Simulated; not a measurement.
# Ge4Ca2Be4, PBE: a self-consistent calculation at fixed positions

Program: an electronic-structure code (development build), plane waves with its own PAW datasets. The cell matches entry 7222659 of the Crystallography Open Database, at 0.981 times its volume per atom.

## Input

Lengths are in Å, energies in eV and positions fractional. Keys for the starting density, mixing and convergence are left out.

```yaml
crystal:
  lattice:
    - [3.994957, 0.0, 0.0]
    - [0.0, 3.994957, 0.0]
    - [0.0, 0.0, 9.858202]
  atoms:
    - { symbol: Ge, position: [0.25, 0.25, 0.368] }
    - { symbol: Ge, position: [0.75, 0.75, 0.632] }
    - { symbol: Ca, position: [0.25, 0.25, 0.749] }
    - { symbol: Ca, position: [0.75, 0.75, 0.251] }
    - { symbol: Be, position: [0.25, 0.25, 0.108] }
    - { symbol: Be, position: [0.75, 0.75, 0.892] }
    - { symbol: Ge, position: [0.75, 0.25, 0.0] }
    - { symbol: Ge, position: [0.25, 0.75, 0.0] }
    - { symbol: Be, position: [0.75, 0.25, 0.5] }
    - { symbol: Be, position: [0.25, 0.75, 0.5] }
kpoints:
  mp_grid: { grid: [5, 5, 2], shift: [0.0, 0.0, 0.0] }
magnetization:
  spin_polarized: false
scf:
  occupations: { method: gaussian, width: 0.1435 }
  lower_state_search: "off"
hamiltonian:
  pseudopotentials: { kind: paw }
  xc: pbe
basis:
  ecutwfc: 420
```

## Result

- Free energy: -21186.7031 eV per cell, -2118.6703 eV per atom (its zero depends on the PAW datasets)
- Energy extrapolated to zero smearing: -21186.6871 eV per cell
- Valence electrons: 84
- k-points at the start of the run: 12
- Spin: not polarised

Electrons near each atom are the smooth valence density's integral over a sphere (radii in Å: Ge 1.40, Ca 1.40, Be 1.31). The spheres may overlap, only waves up to 11 Å⁻¹ are summed, and the values aren't ionic charges.

| Atom | Electrons |
|---|---|
| Ge 1 | 13.10 |
| Ge 2 | 13.10 |
| Ca 3 | 8.52 |
| Ca 4 | 8.52 |
| Be 5 | 2.19 |
| Be 6 | 2.19 |
| Ge 7 | 13.21 |
| Ge 8 | 13.21 |
| Be 9 | 1.87 |
| Be 10 | 1.87 |

Long-wave Fourier components of the smooth valence density, as its integral over the cell times exp(-iG·r), in electrons:

| h k l | d, Å | Re | Im |
|---|---|---|---|
| 0 0 1 | 9.858 | 7.78 | 0.00 |
| 0 0 2 | 4.929 | 9.43 | 0.00 |
| 0 1 1 | 3.703 | -4.05 | 0.00 |
| 0 1 -1 | 3.703 | 4.05 | 0.00 |
| 1 0 1 | 3.703 | -4.05 | 0.00 |
| 1 0 -1 | 3.703 | 4.05 | 0.00 |
| 0 0 3 | 3.286 | 34.7 | 0.00 |
| 0 1 2 | 3.104 | 18.3 | 0.00 |
| 0 1 -2 | 3.104 | -18.3 | 0.00 |
| 1 0 2 | 3.104 | 18.3 | 0.00 |
| 1 0 -2 | 3.104 | -18.3 | 0.00 |
| 1 1 0 | 2.825 | -10.5 | 0.00 |
| 1 -1 0 | 2.825 | 10.5 | 0.00 |
| 1 1 1 | 2.716 | 29.2 | 0.00 |

This state isn't known to be the ground state.
